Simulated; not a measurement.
# Ho2Ag4, PBE: a self-consistent calculation at fixed positions

Program: an electronic-structure code (development build), plane waves with its own PAW datasets. The cell is a known structure type with other elements put in, at an estimated volume. It was generated, and needn't be a real material.

## Input

Lengths are in Å, energies in eV and positions fractional. Keys for the starting density, mixing and convergence are left out.

```yaml
crystal:
  lattice:
    - [-2.35379276, 3.76743665, 4.03765623]
    - [4.70758551, 0.0, 0.0]
    - [2.35379276, 3.76743665, -4.03765623]
  atoms:
    - { symbol: Ho, position: [0.3, 0.05, 0.2] }
    - { symbol: Ho, position: [0.7, 0.95, 0.8] }
    - { symbol: Ag, position: [0.89, 0.34, 0.21] }
    - { symbol: Ag, position: [0.29, 0.34, 0.61] }
    - { symbol: Ag, position: [0.11, 0.66, 0.79] }
    - { symbol: Ag, position: [0.71, 0.66, 0.39] }
kpoints:
  mp_grid: { grid: [3, 5, 3], shift: [0.0, 0.5, 0.0] }
magnetization:
  spin_polarized: true
scf:
  occupations: { method: gaussian, width: 0.0419 }
hamiltonian:
  pseudopotentials: { kind: paw }
  xc: pbe
basis:
  ecutwfc: 420
```

## Result

- Free energy: -53002.5827 eV per cell, -8833.7638 eV per atom (its zero depends on the PAW datasets)
- Energy extrapolated to zero smearing: -53002.5753 eV per cell
- Valence electrons: 118
- k-points at the start of the run: 23 (the crystal's symmetry wasn't imposed)
- Spin: collinear
- Total spin moment of the cell: about 7.0 μB

Electrons near each atom are the smooth valence density's integral over a sphere (radii in Å: Ho 1.40, Ag 1.40). The spheres may overlap, only waves up to 11 Å⁻¹ are summed, and the values aren't ionic charges. The spin moments are the program's own, from other spheres that don't overlap.

| Atom | Electrons | Spin moment, μB |
|---|---|---|
| Ho 1 | 18.75 | 3.46 |
| Ho 2 | 18.75 | 3.46 |
| Ag 3 | 18.11 | 0.00 |
| Ag 4 | 18.11 | 0.00 |
| Ag 5 | 18.11 | 0.00 |
| Ag 6 | 18.11 | 0.00 |

Long-wave Fourier components of the smooth valence density, as the integral over the cell of the density times exp(-iG·r), in electrons:

| h k l | d, Å | Re | Im |
|---|---|---|---|
| 0 0 1 | 5.509 | -6.37 | 0.00 |
| 1 0 0 | 5.509 | 6.37 | 0.00 |
| 1 -1 -1 | 4.067 | -1.87 | 0.00 |
| 0 1 0 | 4.067 | -1.88 | 0.00 |
| 1 0 -1 | 4.038 | 0.25 | 0.00 |
| 1 0 1 | 3.767 | 16.2 | 0.00 |
| 1 -1 -2 | 2.839 | 28.8 | 0.00 |
| 2 -1 -1 | 2.839 | -28.8 | 0.00 |
| 0 1 -1 | 2.839 | 28.8 | 0.00 |
| 1 1 0 | 2.839 | -28.8 | 0.00 |
| 0 1 2 | 2.764 | -44.8 | 0.00 |
| 2 -1 0 | 2.764 | -44.8 | 0.00 |
| 1 1 1 | 2.764 | -44.8 | 0.00 |
| 1 -1 1 | 2.764 | -44.8 | 0.00 |

This state isn't known to be the ground state. An open f shell has many self-consistent states, and a run often ends in a higher one.
